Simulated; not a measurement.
# Pd2LaSi2, PBE: a self-consistent calculation at fixed positions

Program: an electronic-structure code (development build), plane waves with its own PAW datasets. The cell is a known structure type with other elements put in, then strained and with its atoms displaced. It was generated, and needn't be a real material.

## Input

Lengths are in Å, energies in eV and positions fractional. Keys for the starting density, mixing and convergence are left out.

```yaml
crystal:
  lattice:
    - [0.074302, 4.338595, -0.088249]
    - [4.281509, 0.074302, -0.018927]
    - [2.201167, 2.314909, -5.100077]
  atoms:
    - { symbol: Pd, position: [0.763525, 0.255656, 0.481907] }
    - { symbol: Pd, position: [0.210163, 0.769284, 0.478298] }
    - { symbol: La, position: [0.980965, 0.987498, 0.003931] }
    - { symbol: Si, position: [0.394785, 0.346478, 0.226503] }
    - { symbol: Si, position: [0.631659, 0.65108, 0.74939] }
kpoints:
  mp_grid: { grid: [5, 5, 4], shift: [0.5, 0.5, 0.5] }
magnetization:
  spin_polarized: false
scf:
  occupations: { method: gaussian, width: 0.1675 }
  lower_state_search: "off"
hamiltonian:
  pseudopotentials: { kind: paw }
  xc: pbe
basis:
  ecutwfc: 420
```

## Result

- Free energy: -21471.5940 eV per cell, -4294.3188 eV per atom (its zero depends on the PAW datasets)
- Energy extrapolated to zero smearing: -21471.5737 eV per cell
- Valence electrons: 55
- k-points at the start of the run: 50
- Spin: not polarised

Electrons near each atom are the smooth valence density's integral over a sphere (radii in Å: Pd 1.40, La 1.40, Si 1.40). The spheres may overlap, only waves up to 11 Å⁻¹ are summed, and the values aren't ionic charges.

| Atom | Electrons |
|---|---|
| Pd 1 | 17.45 |
| Pd 2 | 17.52 |
| La 3 | 8.22 |
| Si 4 | 3.62 |
| Si 5 | 3.57 |

Long-wave Fourier components of the smooth valence density, as the integral over the cell of the density times exp(-iG·r), in electrons:

| h k l | d, Å | Re | Im |
|---|---|---|---|
| 0 0 1 | 5.043 | -22.5 | -3.98 |
| 1 0 1 | 4.043 | -1.84 | -0.44 |
| 0 1 1 | 3.951 | 1.66 | 0.00 |
| 0 1 0 | 3.928 | 4.80 | 0.34 |
| 1 0 0 | 3.923 | 7.58 | 1.33 |
| 1 1 1 | 3.099 | -17.1 | -2.35 |
| 1 -1 0 | 2.994 | -16.5 | -3.72 |
| 1 0 2 | 2.712 | 8.03 | 1.62 |
| 1 1 2 | 2.683 | 23.8 | 5.76 |
| 0 1 2 | 2.654 | 4.13 | 0.27 |
| 0 1 -1 | 2.634 | 2.98 | 0.48 |
| 1 0 -1 | 2.604 | 0.52 | 0.44 |
| 1 -1 1 | 2.601 | 22.0 | 5.71 |
| 1 1 0 | 2.599 | 23.1 | 0.70 |

This state isn't known to be the ground state.
